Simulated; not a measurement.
# Bi2I2Br2S4, PBE with spin-orbit coupling: a self-consistent calculation at fixed positions

Program: an electronic-structure code (development build), plane waves with its own PAW datasets. The cell is a known structure type with other elements put in, at an estimated volume. It was generated, and needn't be a real material.

## Input

Lengths are in Å, energies in eV and positions fractional. Keys for the starting density, mixing and convergence are left out.

```yaml
crystal:
  lattice:
    - [0.0, 4.154405, 0.0]
    - [6.718808, -2.077203, 0.0]
    - [0.185323, 0.0, -9.922454]
  atoms:
    - { symbol: Bi, position: [0.28313, 0.56626, 0.30409] }
    - { symbol: Bi, position: [0.71687, 0.43374, 0.69591] }
    - { symbol: I, position: [0.0, 0.0, 0.5] }
    - { symbol: I, position: [0.0, 0.0, 0.0] }
    - { symbol: Br, position: [0.63792, 0.27584, 0.0724] }
    - { symbol: Br, position: [0.36208, 0.72416, 0.9276] }
    - { symbol: S, position: [0.9196, 0.8392, 0.2559] }
    - { symbol: S, position: [0.0804, 0.1608, 0.7441] }
    - { symbol: S, position: [0.3567, 0.7134, 0.5534] }
    - { symbol: S, position: [0.6433, 0.2866, 0.4466] }
kpoints:
  mp_grid: { grid: [5, 3, 2], shift: [0.0, 0.5, 0.0] }
magnetization:
  noncollinear: true
  spin_orbit: true
scf:
  occupations: { method: methfessel_paxton, width: 0.2135 }
hamiltonian:
  pseudopotentials: { kind: paw_fr }
  xc: pbe
basis:
  ecutwfc: 420
```

## Result

- Free energy: -49081.9102 eV per cell, -4908.1910 eV per atom (its zero depends on the PAW datasets)
- Energy extrapolated to zero smearing: -49081.9082 eV per cell
- Valence electrons: 102
- k-points at the start of the run: 16
- Spin: spinor wavefunctions, with every site's spin moment under 0.01 μB

Electrons near each atom are the smooth valence density's integral over a sphere (radii in Å: Bi 1.40, I 1.40, Br 1.40, S 1.32). The spheres may overlap, only waves up to 11 Å⁻¹ are summed, and the values aren't ionic charges.

| Atom | Electrons |
|---|---|
| Bi 1 | 12.66 |
| Bi 2 | 12.66 |
| I 3 | 14.96 |
| I 4 | 14.95 |
| Br 5 | 6.02 |
| Br 6 | 6.02 |
| S 7 | 5.20 |
| S 8 | 5.20 |
| S 9 | 5.16 |
| S 10 | 5.16 |

Long-wave Fourier components of the smooth valence density, as its integral over the cell times exp(-iG·r), in electrons:

| h k l | d, Å | Re | Im |
|---|---|---|---|
| 0 0 1 | 9.922 | -8.59 | 0.00 |
| 0 1 0 | 6.718 | 7.64 | 0.00 |
| 0 1 1 | 5.612 | 17.0 | 0.00 |
| 0 1 -1 | 5.515 | -1.73 | 0.00 |
| 0 0 2 | 4.961 | 13.9 | 0.00 |
| 0 1 2 | 4.027 | 24.9 | 0.00 |
| 1 -1 0 | 3.969 | 16.6 | 0.00 |
| 1 0 0 | 3.969 | 16.6 | 0.00 |
| 0 1 -2 | 3.956 | 39.9 | 0.00 |
| 1 0 1 | 3.692 | -9.09 | 0.00 |
| 1 -1 -1 | 3.692 | -9.08 | 0.00 |
| 1 -1 1 | 3.678 | 10.3 | 0.00 |
| 1 0 -1 | 3.678 | 10.3 | 0.00 |
| 0 2 0 | 3.359 | 19.0 | 0.00 |

This state isn't known to be the ground state.
